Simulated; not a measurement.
# O12Br4Fe4Y8, r2SCAN +U: a self-consistent calculation at fixed positions

Program: an electronic-structure code (development build), plane waves with its own PAW datasets. The cell is disordered. It was generated, and needn't be a real material.

## Input

Lengths are in Å, energies in eV and positions fractional. Keys for the starting density, mixing and convergence are left out.

```yaml
crystal:
  lattice:
    - [8.462287, 0.930659, -0.087554]
    - [1.789203, 7.197745, 0.588741]
    - [0.269441, 1.039915, 8.394371]
  atoms:
    - { symbol: O, position: [0.815764, 0.564512, 0.202316] }
    - { symbol: O, position: [0.803053, 0.182932, 0.585772] }
    - { symbol: O, position: [0.652041, 0.609773, 0.65896] }
    - { symbol: O, position: [0.988703, 0.127398, 0.28234] }
    - { symbol: O, position: [0.243508, 0.900209, 0.807533] }
    - { symbol: O, position: [0.503341, 0.436484, 0.117946] }
    - { symbol: O, position: [0.08744, 0.276406, 0.35211] }
    - { symbol: O, position: [0.450368, 0.509462, 0.307047] }
    - { symbol: Br, position: [0.05737, 0.991179, 0.612605] }
    - { symbol: Br, position: [0.994754, 0.324633, 0.665117] }
    - { symbol: Br, position: [0.540656, 0.306484, 0.529073] }
    - { symbol: Br, position: [0.238565, 0.351802, 0.506503] }
    - { symbol: Fe, position: [0.259551, 0.95915, 0.049235], spin: 4.0 }
    - { symbol: Fe, position: [0.713157, 0.69761, 0.40537], spin: 4.0 }
    - { symbol: Fe, position: [0.472843, 0.129309, 0.799385], spin: 4.0 }
    - { symbol: Fe, position: [0.81065, 0.996737, 0.410047], spin: 4.0 }
    - { symbol: "Y", position: [0.167969, 0.761941, 0.360188] }
    - { symbol: "Y", position: [0.986222, 0.837462, 0.944891] }
    - { symbol: "Y", position: [0.294447, 0.557801, 0.7496] }
    - { symbol: "Y", position: [0.597525, 0.718764, 0.969015] }
    - { symbol: O, position: [0.976648, 0.578936, 0.490894] }
    - { symbol: O, position: [0.206422, 0.187885, 0.825376] }
    - { symbol: O, position: [0.646978, 0.299531, 0.296126] }
    - { symbol: O, position: [0.300261, 0.374761, 0.256392] }
    - { symbol: "Y", position: [0.724358, 0.289963, 0.873156] }
    - { symbol: "Y", position: [0.0434, 0.366674, 0.040452] }
    - { symbol: "Y", position: [0.526901, 0.076137, 0.175471] }
    - { symbol: "Y", position: [0.409672, 0.931633, 0.5501] }
kpoints:
  mp_grid: { grid: [3, 3, 2], shift: [0.0, 0.5, 0.0] }
magnetization:
  spin_polarized: true
scf:
  occupations: { method: fermi_dirac }
hamiltonian:
  pseudopotentials: { kind: paw }
  xc: r2scan
  hubbard:
    projectors: all-electron-ortho-atomic
    sites: [{ species: Fe, l: d, u_eff: 6.36 }]
basis:
  ecutwfc: 500
```

## Result

- Free energy: -66779.6623 eV per cell, -2384.9879 eV per atom (its zero depends on the PAW datasets)
- Energy extrapolated to zero smearing: -66779.4761 eV per cell
- Valence electrons: 252
- k-points at the start of the run: 10
- Spin: collinear

Electrons near each atom are the smooth valence density's integral over a sphere (radii in Å: O 0.95, Br 1.40, Fe 1.40, Y 1.40). The spheres may overlap, only waves up to 11 Å⁻¹ are summed, and the values aren't ionic charges. The spin moments are the program's own, from other spheres that don't overlap.

| Atom | Electrons | Spin moment, μB |
|---|---|---|
| O 1 | 5.49 | -0.01 |
| O 2 | 5.58 | -0.02 |
| O 3 | 5.52 | -0.01 |
| O 4 | 5.48 | 0.00 |
| O 5 | 5.62 | -0.04 |
| O 6 | 5.45 | -0.43 |
| O 7 | 5.43 | -0.12 |
| O 8 | 5.46 | -0.82 |
| Br 9 | 6.42 | -0.03 |
| Br 10 | 6.32 | 0.02 |
| Br 11 | 6.37 | 0.02 |
| Br 12 | 6.50 | -0.05 |
| Fe 13 | 15.17 | 3.43 |
| Fe 14 | 15.03 | 3.52 |
| Fe 15 | 15.44 | 2.73 |
| Fe 16 | 15.04 | 3.52 |
| Y 17 | 8.80 | -0.02 |
| Y 18 | 8.83 | -0.18 |
| Y 19 | 8.81 | 0.13 |
| Y 20 | 8.74 | -0.12 |
| O 21 | 5.57 | 0.05 |
| O 22 | 5.60 | 0.01 |
| O 23 | 5.46 | -0.76 |
| O 24 | 5.43 | -0.76 |
| Y 25 | 8.83 | -0.16 |
| Y 26 | 8.70 | -0.04 |
| Y 27 | 8.82 | -0.12 |
| Y 28 | 8.82 | -0.02 |

Long-wave Fourier components of the smooth valence density, as its integral over the cell times exp(-iG·r), in electrons:

| h k l | d, Å | Re | Im |
|---|---|---|---|
| 0 0 1 | 8.277 | -14.5 | -8.31 |
| 1 0 0 | 7.988 | -10.7 | -3.40 |
| 0 1 0 | 6.837 | 16.0 | -14.3 |
| 1 1 0 | 6.395 | -2.73 | -8.55 |
| 0 1 1 | 5.901 | 14.4 | 5.46 |
| 1 0 -1 | 5.863 | -24.7 | -14.7 |
| 1 0 1 | 5.640 | 5.73 | -29.7 |
| 1 1 1 | 5.508 | 5.84 | -17.5 |
| 0 1 -1 | 4.808 | -0.82 | -13.7 |
| 1 1 -1 | 4.706 | -5.34 | -16.1 |
| 1 -1 0 | 4.487 | 6.97 | -14.3 |
| 1 -1 -1 | 4.232 | -20.7 | -6.70 |
| 0 0 2 | 4.138 | 3.26 | 26.3 |
| 2 1 0 | 4.122 | 0.41 | -8.80 |

This state isn't known to be the ground state.
